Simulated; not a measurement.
# TeCs2Br6, PBE: a self-consistent calculation at fixed positions

Program: an electronic-structure code (development build), plane waves with its own PAW datasets. The cell is a known structure type with other elements put in, at an estimated volume. It was generated, and needn't be a real material.

## Input

Lengths are in Å, energies in eV and positions fractional. Keys for the starting density, mixing and convergence are left out.

```yaml
crystal:
  lattice:
    - [0.0, 5.347934, 5.347934]
    - [5.347934, 0.0, 5.347934]
    - [5.347934, 5.347934, 0.0]
  atoms:
    - { symbol: Te, position: [0.0, 0.0, 0.0] }
    - { symbol: Cs, position: [0.25, 0.25, 0.25] }
    - { symbol: Cs, position: [0.75, 0.75, 0.75] }
    - { symbol: Br, position: [0.76, 0.24, 0.24] }
    - { symbol: Br, position: [0.24, 0.76, 0.24] }
    - { symbol: Br, position: [0.24, 0.76, 0.76] }
    - { symbol: Br, position: [0.76, 0.24, 0.76] }
    - { symbol: Br, position: [0.24, 0.24, 0.76] }
    - { symbol: Br, position: [0.76, 0.76, 0.24] }
kpoints:
  mp_grid: { grid: [3, 3, 3], shift: [0.0, 0.0, 0.0] }
magnetization:
  spin_polarized: false
scf:
  occupations: { method: gaussian, width: 0.1006 }
  lower_state_search: "off"
hamiltonian:
  pseudopotentials: { kind: paw }
  xc: pbe
basis:
  ecutwfc: 420
```

## Result

- Free energy: -35029.5210 eV per cell, -3892.1690 eV per atom (its zero depends on the PAW datasets)
- Energy extrapolated to zero smearing: -35029.5210 eV per cell
- Valence electrons: 76
- k-points at the start of the run: 4
- Spin: not polarised

Electrons near each atom are the smooth valence density's integral over a sphere (radii in Å: Te 1.40, Cs 1.40, Br 1.40). The spheres may overlap, only waves up to 11 Å⁻¹ are summed, and the values aren't ionic charges.

| Atom | Electrons |
|---|---|
| Te 1 | 14.11 |
| Cs 2 | 6.69 |
| Cs 3 | 6.69 |
| Br 4 | 6.13 |
| Br 5 | 6.13 |
| Br 6 | 6.13 |
| Br 7 | 6.13 |
| Br 8 | 6.13 |
| Br 9 | 6.13 |

Long-wave Fourier components of the smooth valence density, as its integral over the cell times exp(-iG·r), in electrons:

| h k l | d, Å | Re | Im |
|---|---|---|---|
| 0 1 0 | 6.175 | 15.7 | 0.00 |
| 1 0 0 | 6.175 | 15.7 | 0.00 |
| 1 1 1 | 6.175 | 15.7 | 0.00 |
| 0 0 1 | 6.175 | 15.7 | 0.00 |
| 0 1 1 | 5.348 | 11.5 | 0.00 |
| 1 0 1 | 5.348 | 11.5 | 0.00 |
| 1 1 0 | 5.348 | 11.5 | 0.00 |
| 1 1 2 | 3.782 | 11.6 | 0.00 |
| 1 2 1 | 3.782 | 11.6 | 0.00 |
| 1 -1 0 | 3.782 | 11.6 | 0.00 |
| 2 1 1 | 3.782 | 11.6 | 0.00 |
| 0 1 -1 | 3.782 | 11.6 | 0.00 |
| 1 0 -1 | 3.782 | 11.6 | 0.00 |
| 2 2 1 | 3.225 | 9.36 | 0.00 |

This state isn't known to be the ground state.
